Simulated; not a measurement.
# Pd5Ba, r2SCAN with spin-orbit coupling: a self-consistent calculation at fixed positions

Program: an electronic-structure code (development build), plane waves with its own PAW datasets. The cell is a known structure type with other elements put in, at an estimated volume. It was generated, and needn't be a real material.

## Input

Lengths are in Å, energies in eV and positions fractional. Keys for the starting density, mixing and convergence are left out.

```yaml
crystal:
  lattice:
    - [2.72002, 4.711209, 0.0]
    - [-2.72002, 4.711209, 0.0]
    - [0.0, 0.0, 4.342472]
  atoms:
    - { symbol: Pd, position: [0.3333, 0.3334, 0.0], spin: 1, spin_axis: [0.5, 0.86603, 0.0] }
    - { symbol: Pd, position: [0.6666, 0.6667, 0.0], spin: 1, spin_axis: [0.5, 0.86603, 0.0] }
    - { symbol: Ba, position: [0.0, 0.0, 0.0] }
    - { symbol: Pd, position: [0.5, 0.5, 0.5], spin: 1, spin_axis: [0.5, 0.86603, 0.0] }
    - { symbol: Pd, position: [0.5, 0.0, 0.5], spin: 1, spin_axis: [0.5, 0.86603, 0.0] }
    - { symbol: Pd, position: [0.0, 0.5, 0.5], spin: 1, spin_axis: [0.5, 0.86603, 0.0] }
kpoints:
  mp_grid: { grid: [4, 4, 4], shift: [0.0, 0.0, 0.5] }
magnetization:
  noncollinear: true
  spin_orbit: true
scf:
  occupations: { method: fermi_dirac, width: 0.0571 }
hamiltonian:
  pseudopotentials: { kind: paw_fr }
  xc: r2scan
basis:
  ecutwfc: 500
```

## Result

- Free energy: -40845.4807 eV per cell, -6807.5801 eV per atom (its zero depends on the PAW datasets)
- Energy extrapolated to zero smearing: -40845.4427 eV per cell
- Valence electrons: 100
- k-points at the start of the run: 40
- Spin: spinor wavefunctions
- Total spin moment of the cell: about (0.2, 0.3, 0.0) μB

Electrons near each atom are the smooth valence density's integral over a sphere (radii in Å: Pd 1.40, Ba 1.40). The spheres may overlap, only waves up to 11 Å⁻¹ are summed, and the values aren't ionic charges. The spin moments are the program's own, under a smooth weight round each atom that overlaps its neighbours', so an atom can show some of a neighbour's spin and they needn't add up to the total.

| Atom | Electrons | Spin moment (x, y, z), μB |
|---|---|---|
| Pd 1 | 17.40 | 0.04, 0.06, 0.00 |
| Pd 2 | 17.40 | 0.04, 0.06, 0.00 |
| Ba 3 | 7.45 | 0.00, 0.00, 0.00 |
| Pd 4 | 17.40 | 0.04, 0.06, 0.00 |
| Pd 5 | 17.41 | 0.04, 0.06, 0.00 |
| Pd 6 | 17.41 | 0.04, 0.06, 0.00 |

Long-wave Fourier components of the smooth valence density, as its integral over the cell times exp(-iG·r), in electrons:

| h k l | d, Å | Re | Im |
|---|---|---|---|
| 0 1 0 | 4.711 | -23.8 | 0.00 |
| 1 0 0 | 4.711 | -23.8 | 0.00 |
| 1 1 0 | 4.711 | -23.8 | 0.00 |
| 0 0 1 | 4.343 | -8.72 | 0.00 |
| 0 1 1 | 3.193 | 3.79 | 0.00 |
| 0 1 -1 | 3.193 | 3.79 | 0.00 |
| 1 0 1 | 3.193 | 3.79 | 0.00 |
| 1 0 -1 | 3.193 | 3.79 | 0.00 |
| 1 1 1 | 3.193 | 3.80 | 0.00 |
| 1 1 -1 | 3.193 | 3.80 | 0.00 |
| 1 -1 0 | 2.720 | 13.4 | 0.01 |
| 1 2 0 | 2.720 | 13.4 | -0.01 |
| 2 1 0 | 2.720 | 13.4 | 0.01 |
| 0 2 0 | 2.356 | 20.3 | 0.01 |

This state isn't known to be the ground state.
